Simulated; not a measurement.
# Ba4O12Mn2W2, PBE +U: a self-consistent calculation at fixed positions

Program: an electronic-structure code (development build), plane waves with its own PAW datasets. The cell is a slab in vacuum. It was generated, and needn't be a real material.

## Input

Lengths are in Å, energies in eV and positions fractional. Keys for the starting density, mixing and convergence are left out.

```yaml
crystal:
  lattice:
    - [5.740114, 0.0, 0.0]
    - [-3.017151, -5.033592, 0.0]
    - [0.0, 0.0, 25.49312995]
  atoms:
    - { symbol: Ba, position: [0.269356, 0.682305, 0.33342316] }
    - { symbol: Ba, position: [0.643948, 0.420568, 0.52269738] }
    - { symbol: Ba, position: [0.9664, 0.055944, 0.4294187] }
    - { symbol: Ba, position: [0.369625, 0.790773, 0.62410708] }
    - { symbol: O, position: [0.785221, 0.233391, 0.33474638] }
    - { symbol: O, position: [0.212972, 0.918776, 0.52423892] }
    - { symbol: O, position: [0.476819, 0.054889, 0.4235906] }
    - { symbol: O, position: [0.849527, 0.772156, 0.61712478] }
    - { symbol: O, position: [0.459297, 0.584253, 0.42338088] }
    - { symbol: O, position: [0.873196, 0.272577, 0.61839792] }
    - { symbol: O, position: [0.796634, 0.715142, 0.3340523] }
    - { symbol: O, position: [0.146529, 0.405958, 0.52391496] }
    - { symbol: O, position: [0.297473, 0.197649, 0.33586771] }
    - { symbol: O, position: [0.675812, 0.908633, 0.51826996] }
    - { symbol: O, position: [0.967388, 0.543618, 0.4277371] }
    - { symbol: O, position: [0.362935, 0.275207, 0.61852703] }
    - { symbol: Mn, position: [0.332565, 0.721533, 0.47230866], spin: 4.5 }
    - { symbol: Mn, position: [0.698657, 0.42363, 0.66657684], spin: -4.5 }
    - { symbol: W, position: [0.632484, 0.373671, 0.38035399], spin: 1.0 }
    - { symbol: W, position: [0.023331, 0.093365, 0.57117287], spin: -1.0 }
kpoints:
  mp_grid: { grid: [4, 4, 1], shift: [0.5, 0.0, 0.0] }
magnetization:
  spin_polarized: true
scf:
  occupations: { method: cold, width: 0.0247 }
hamiltonian:
  pseudopotentials: { kind: paw }
  xc: pbe
  hubbard:
    projectors: all-electron-ortho-atomic
    sites:
      - { species: Mn, l: d, u_eff: 2.5 }
      - { species: W, l: d, u_eff: 1.51 }
efield:
  axis: 3
  dipole_correction: true
basis:
  ecutwfc: 420
```

## Result

- Free energy: -59181.3890 eV per cell, -2959.0695 eV per atom (its zero depends on the PAW datasets)
- Energy extrapolated to zero smearing: -59181.3886 eV per cell
- Valence electrons: 170
- k-points at the start of the run: 8
- Spin: collinear
- Total spin moment of the cell: about -2.4 μB

Electrons near each atom are the smooth valence density's integral over a sphere (radii in Å: Ba 1.40, O 0.95, Mn 1.40, W 1.40). The spheres may overlap, only waves up to 11 Å⁻¹ are summed, and the values aren't ionic charges. The spin moments are the program's own, from other spheres that don't overlap.

| Atom | Electrons | Spin moment, μB |
|---|---|---|
| Ba 1 | 7.36 | 0.00 |
| Ba 2 | 7.40 | 0.00 |
| Ba 3 | 7.40 | 0.00 |
| Ba 4 | 7.35 | -0.02 |
| O 5 | 5.64 | -0.02 |
| O 6 | 5.61 | -0.01 |
| O 7 | 5.72 | 0.02 |
| O 8 | 5.66 | -0.03 |
| O 9 | 5.70 | -0.01 |
| O 10 | 5.65 | -0.05 |
| O 11 | 5.52 | -0.14 |
| O 12 | 5.68 | 0.01 |
| O 13 | 5.56 | -0.09 |
| O 14 | 5.63 | 0.01 |
| O 15 | 5.68 | 0.02 |
| O 16 | 5.65 | -0.03 |
| Mn 17 | 14.82 | 3.19 |
| Mn 18 | 14.02 | -4.04 |
| W 19 | 12.85 | 0.03 |
| W 20 | 12.47 | -0.18 |

Long-wave Fourier components of the smooth valence density, as the integral over the cell of the density times exp(-iG·r), in electrons:

| h k l | d, Å | Re | Im |
|---|---|---|---|
| 0 0 1 | 25.493 | -131 | -6.64 |
| 0 0 2 | 12.747 | 46.4 | 6.12 |
| 0 0 3 | 8.498 | 21.2 | 0.06 |
| 0 0 4 | 6.373 | -33.9 | -3.38 |
| 0 0 5 | 5.099 | 6.55 | -1.18 |
| 1 -1 0 | 5.049 | -5.06 | -9.06 |
| 0 1 0 | 5.034 | -12.4 | -5.91 |
| 1 -1 1 | 4.952 | 6.77 | 5.80 |
| 1 -1 -1 | 4.952 | 0.74 | -4.78 |
| 0 1 1 | 4.938 | 10.0 | 1.55 |
| 0 1 -1 | 4.938 | 0.37 | 0.60 |
| 1 0 0 | 4.923 | -8.20 | 6.61 |
| 1 0 1 | 4.834 | -1.33 | 6.16 |
| 1 0 -1 | 4.834 | 11.5 | -4.94 |

This state isn't known to be the ground state.
